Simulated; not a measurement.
# CrKP2S7, a composed functional: a self-consistent calculation at fixed positions

Program: an electronic-structure code (development build), plane waves with its own PAW datasets. The cell is a slab in vacuum. It was generated, and needn't be a real material.

## Input

Lengths are in Å, energies in eV and positions fractional. Keys for the starting density, mixing and convergence are left out.

```yaml
crystal:
  lattice:
    - [6.281107, 0.0, 0.0]
    - [0.408264, 6.266767, 0.0]
    - [0.0, 0.0, 22.19451386]
  atoms:
    - { symbol: Cr, position: [0.134539, 0.39846, 0.61702248] }
    - { symbol: K, position: [0.552177, 0.04365, 0.44502323] }
    - { symbol: P, position: [0.02807, 0.958358, 0.57500367] }
    - { symbol: P, position: [0.127657, 0.624233, 0.45803399] }
    - { symbol: S, position: [0.897562, 0.728501, 0.61226054] }
    - { symbol: S, position: [0.321522, 0.472465, 0.52526169] }
    - { symbol: S, position: [0.855476, 0.484756, 0.43381242] }
    - { symbol: S, position: [0.310007, 0.040188, 0.61594295] }
    - { symbol: S, position: [0.836493, 0.228924, 0.57615606] }
    - { symbol: S, position: [0.292582, 0.627961, 0.38297753] }
    - { symbol: S, position: [0.069329, 0.924995, 0.4815619] }
kpoints:
  mp_grid: { grid: [3, 3, 1], shift: [0.0, 0.0, 0.0] }
magnetization:
  spin_polarized: true
scf:
  occupations: { method: fermi_dirac }
hamiltonian:
  pseudopotentials: { kind: paw }
  xc:
    exchange: { pbe: { weight: 1.0, kappa: 0.922, mu: 0.2284 } }
    correlation: pbe
efield:
  axis: 3
  dipole_correction: true
basis:
  ecutwfc: 420
```

## Result

- Free energy: -12775.3813 eV per cell, -1161.3983 eV per atom (its zero depends on the PAW datasets)
- Energy extrapolated to zero smearing: -12775.3238 eV per cell
- Valence electrons: 75
- k-points at the start of the run: 5
- Spin: collinear
- Total spin moment of the cell: about 3.1 μB

Electrons near each atom are the smooth valence density's integral over a sphere (radii in Å: Cr 1.40, K 1.40, P 1.39, S 1.32). The spheres may overlap, only waves up to 11 Å⁻¹ are summed, and the values aren't ionic charges. The spin moments are the program's own, from other spheres that don't overlap.

| Atom | Electrons | Spin moment, μB |
|---|---|---|
| Cr 1 | 13.08 | 3.02 |
| K 2 | 7.79 | 0.00 |
| P 3 | 5.80 | 0.01 |
| P 4 | 5.78 | 0.01 |
| S 5 | 5.61 | -0.01 |
| S 6 | 5.38 | -0.07 |
| S 7 | 5.34 | -0.08 |
| S 8 | 5.39 | -0.03 |
| S 9 | 5.47 | -0.04 |
| S 10 | 5.43 | -0.06 |
| S 11 | 5.70 | 0.01 |

Long-wave Fourier components of the smooth valence density, as its integral over the cell times exp(-iG·r), in electrons:

| h k l | d, Å | Re | Im |
|---|---|---|---|
| 0 0 1 | 22.195 | -63.4 | 11.6 |
| 0 0 2 | 11.097 | 34.6 | -15.9 |
| 0 0 3 | 7.398 | -3.06 | 10.1 |
| 1 0 0 | 6.268 | 16.5 | -15.1 |
| 0 1 0 | 6.267 | -5.97 | -2.39 |
| 1 0 1 | 6.032 | -8.74 | 21.7 |
| 1 0 -1 | 6.032 | -17.9 | 1.52 |
| 0 1 1 | 6.031 | 10.9 | 1.46 |
| 0 1 -1 | 6.031 | -2.99 | 2.27 |
| 0 0 4 | 5.549 | -17.6 | 2.28 |
| 1 0 2 | 5.457 | -1.50 | -18.5 |
| 1 0 -2 | 5.457 | 12.5 | 11.9 |
| 0 1 2 | 5.457 | -9.70 | 0.63 |
| 0 1 -2 | 5.457 | 11.5 | -1.38 |

This state isn't known to be the ground state.
